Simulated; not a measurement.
# Co2Se2, r2SCAN +U: a self-consistent calculation at fixed positions

Program: an electronic-structure code (development build), plane waves with its own PAW datasets. The cell is a known structure type with other elements put in, at an estimated volume. It was generated, and needn't be a real material.

## Input

Lengths are in Å, energies in eV and positions fractional. Keys for the starting density, mixing and convergence are left out.

```yaml
crystal:
  lattice:
    - [0.0, 2.596437, 2.596437]
    - [5.192874, 0.0, 5.192874]
    - [2.596437, 2.596437, 0.0]
  atoms:
    - { symbol: Co, position: [0.0, 0.0, 0.0], spin: 3.0 }
    - { symbol: Co, position: [0.0, 0.5, 0.0], spin: -3.0 }
    - { symbol: Se, position: [0.5, 0.25, 0.5] }
    - { symbol: Se, position: [0.5, 0.75, 0.5] }
kpoints:
  mp_grid: { grid: [6, 3, 6], shift: [0.0, 0.0, 0.0] }
magnetization:
  spin_polarized: true
scf:
  occupations: { method: gaussian, width: 0.1319 }
hamiltonian:
  pseudopotentials: { kind: paw }
  xc: r2scan
  hubbard:
    projectors: all-electron-ortho-atomic
    sites: [{ species: Co, l: d, u_eff: 2.2 }]
basis:
  ecutwfc: 500
```

## Result

- Free energy: -21218.7546 eV per cell, -5304.6886 eV per atom (its zero depends on the PAW datasets)
- Energy extrapolated to zero smearing: -21218.7546 eV per cell
- Valence electrons: 66
- k-points at the start of the run: 56 (the crystal's symmetry wasn't imposed)
- Spin: collinear
- Total spin moment of the cell: about 0.0 μB

Electrons near each atom are the smooth valence density's integral over a sphere (radii in Å: Co 1.39, Se 1.40). The spheres may overlap, only waves up to 11 Å⁻¹ are summed, and the values aren't ionic charges. The spin moments are the program's own, from other spheres that don't overlap.

| Atom | Electrons | Spin moment, μB |
|---|---|---|
| Co 1 | 16.10 | 2.48 |
| Co 2 | 16.10 | -2.48 |
| Se 3 | 15.26 | 0.00 |
| Se 4 | 15.26 | 0.00 |

Long-wave Fourier components of the smooth valence density, as the integral over the cell of the density times exp(-iG·r), in electrons:

| h k l | d, Å | Re | Im |
|---|---|---|---|
| 0 0 1 | 2.998 | 3.10 | 0.00 |
| 0 2 0 | 2.998 | 3.04 | 0.00 |
| 1 0 0 | 2.998 | 3.04 | 0.00 |
| 1 2 1 | 2.998 | 3.04 | 0.00 |
| 0 2 1 | 2.596 | 42.7 | 0.00 |
| 1 0 1 | 2.596 | 42.7 | 0.00 |
| 1 2 0 | 2.596 | 42.7 | 0.00 |
| 0 2 -1 | 1.836 | 32.1 | 0.00 |
| 1 0 -1 | 1.836 | 32.1 | 0.00 |
| 1 2 2 | 1.836 | 32.1 | 0.00 |
| 1 4 1 | 1.836 | 31.8 | 0.00 |
| 1 -2 0 | 1.836 | 31.8 | 0.00 |
| 2 2 1 | 1.836 | 31.9 | 0.00 |
| 0 2 2 | 1.566 | 3.36 | 0.00 |

This state isn't known to be the ground state.
